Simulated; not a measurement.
# Li16Sn8Sb8, r2SCAN: a self-consistent calculation at fixed positions

Program: an electronic-structure code (development build), plane waves with its own PAW datasets. The cell is disordered. It was generated, and needn't be a real material.

## Input

Lengths are in Å, energies in eV and positions fractional. Keys for the starting density, mixing and convergence are left out.

```yaml
crystal:
  lattice:
    - [9.66, 0.537329, -2.721053]
    - [-1.178573, 7.347099, 0.790673]
    - [-1.26929, 1.251515, 9.337741]
  atoms:
    - { symbol: Li, position: [0.03958, 0.455131, 0.486669] }
    - { symbol: Li, position: [0.564568, 0.038224, 0.71043] }
    - { symbol: Li, position: [0.336187, 0.62639, 0.024551] }
    - { symbol: Li, position: [0.663848, 0.458514, 0.093278] }
    - { symbol: Li, position: [0.412369, 0.281555, 0.145246] }
    - { symbol: Li, position: [0.219019, 0.111647, 0.938322] }
    - { symbol: Li, position: [0.268039, 0.243764, 0.623426] }
    - { symbol: Li, position: [0.246131, 0.603262, 0.379037] }
    - { symbol: Li, position: [0.316419, 0.898639, 0.77986] }
    - { symbol: Li, position: [0.055302, 0.796465, 0.598454] }
    - { symbol: Li, position: [0.523416, 0.672863, 0.778138] }
    - { symbol: Li, position: [0.368479, 0.297337, 0.396529] }
    - { symbol: Li, position: [0.781239, 0.449213, 0.872725] }
    - { symbol: Li, position: [0.648108, 0.102366, 0.230648] }
    - { symbol: Li, position: [0.139658, 0.782189, 0.074766] }
    - { symbol: Li, position: [0.414291, 0.887547, 0.1864] }
    - { symbol: Sn, position: [0.697731, 0.844329, 0.570562] }
    - { symbol: Sn, position: [0.256478, 0.529952, 0.745183] }
    - { symbol: Sn, position: [0.050265, 0.556928, 0.867973] }
    - { symbol: Sn, position: [0.520843, 0.261225, 0.872788] }
    - { symbol: Sn, position: [0.658891, 0.228165, 0.48068] }
    - { symbol: Sn, position: [0.961006, 0.955673, 0.781312] }
    - { symbol: Sn, position: [0.909593, 0.118388, 0.464603] }
    - { symbol: Sn, position: [0.855356, 0.138529, 0.108712] }
    - { symbol: Sb, position: [0.688134, 0.837541, 0.008524] }
    - { symbol: Sb, position: [0.823546, 0.81274, 0.327187] }
    - { symbol: Sb, position: [0.560108, 0.492172, 0.588006] }
    - { symbol: Sb, position: [0.381012, 0.925819, 0.448571] }
    - { symbol: Sb, position: [0.1042, 0.359447, 0.174186] }
    - { symbol: Sb, position: [0.576779, 0.579254, 0.29075] }
    - { symbol: Sb, position: [0.836011, 0.525852, 0.584216] }
    - { symbol: Sb, position: [0.930884, 0.620598, 0.179096] }
kpoints:
  mp_grid: { grid: [2, 3, 2], shift: [0.5, 0.5, 0.5] }
magnetization:
  spin_polarized: false
scf:
  occupations: { method: fermi_dirac }
  lower_state_search: "off"
hamiltonian:
  pseudopotentials: { kind: paw }
  xc: r2scan
basis:
  ecutwfc: 500
```

## Result

- Free energy: -103579.7788 eV per cell, -3236.8681 eV per atom (its zero depends on the PAW datasets)
- Energy extrapolated to zero smearing: -103579.5955 eV per cell
- Valence electrons: 280
- k-points at the start of the run: 6
- Spin: not polarised

Electrons near each atom are the smooth valence density's integral over a sphere (radii in Å: Li 1.40, Sn 1.40, Sb 1.40). The spheres may overlap, only waves up to 11 Å⁻¹ are summed, and the values aren't ionic charges.

| Atom | Electrons |
|---|---|
| Li 1 | 2.86 |
| Li 2 | 2.88 |
| Li 3 | 2.79 |
| Li 4 | 2.88 |
| Li 5 | 2.61 |
| Li 6 | 2.56 |
| Li 7 | 2.66 |
| Li 8 | 2.68 |
| Li 9 | 2.56 |
| Li 10 | 2.92 |
| Li 11 | 2.89 |
| Li 12 | 2.93 |
| Li 13 | 2.79 |
| Li 14 | 2.89 |
| Li 15 | 2.80 |
| Li 16 | 2.72 |
| Sn 17 | 12.44 |
| Sn 18 | 12.39 |
| Sn 19 | 12.44 |
| Sn 20 | 12.29 |
| Sn 21 | 12.49 |
| Sn 22 | 12.32 |
| Sn 23 | 12.42 |
| Sn 24 | 12.37 |
| Sb 25 | 13.27 |
| Sb 26 | 13.42 |
| Sb 27 | 13.36 |
| Sb 28 | 13.14 |
| Sb 29 | 13.22 |
| Sb 30 | 13.36 |
| Sb 31 | 13.42 |
| Sb 32 | 13.32 |

Long-wave Fourier components of the smooth valence density, as its integral over the cell times exp(-iG·r), in electrons:

| h k l | d, Å | Re | Im |
|---|---|---|---|
| 1 0 0 | 9.261 | 5.94 | 52.4 |
| 0 0 1 | 8.542 | -23.7 | -3.82 |
| 1 0 -1 | 7.903 | 3.37 | -11.5 |
| 0 1 0 | 7.234 | -21.4 | 14.7 |
| 0 1 1 | 6.254 | -3.44 | -8.13 |
| 1 -1 -1 | 6.097 | -17.5 | 13.9 |
| 1 -1 0 | 5.793 | 10.7 | 10.4 |
| 1 1 0 | 5.612 | -11.7 | 22.7 |
| 1 0 1 | 5.367 | 36.5 | -26.0 |
| 0 1 -1 | 4.996 | -5.27 | 3.03 |
| 2 0 -1 | 4.901 | -1.50 | -18.3 |
| 1 1 -1 | 4.803 | 4.03 | 4.88 |
| 2 0 0 | 4.631 | 8.75 | 2.91 |
| 1 1 1 | 4.586 | -32.6 | 33.4 |

This state isn't known to be the ground state.
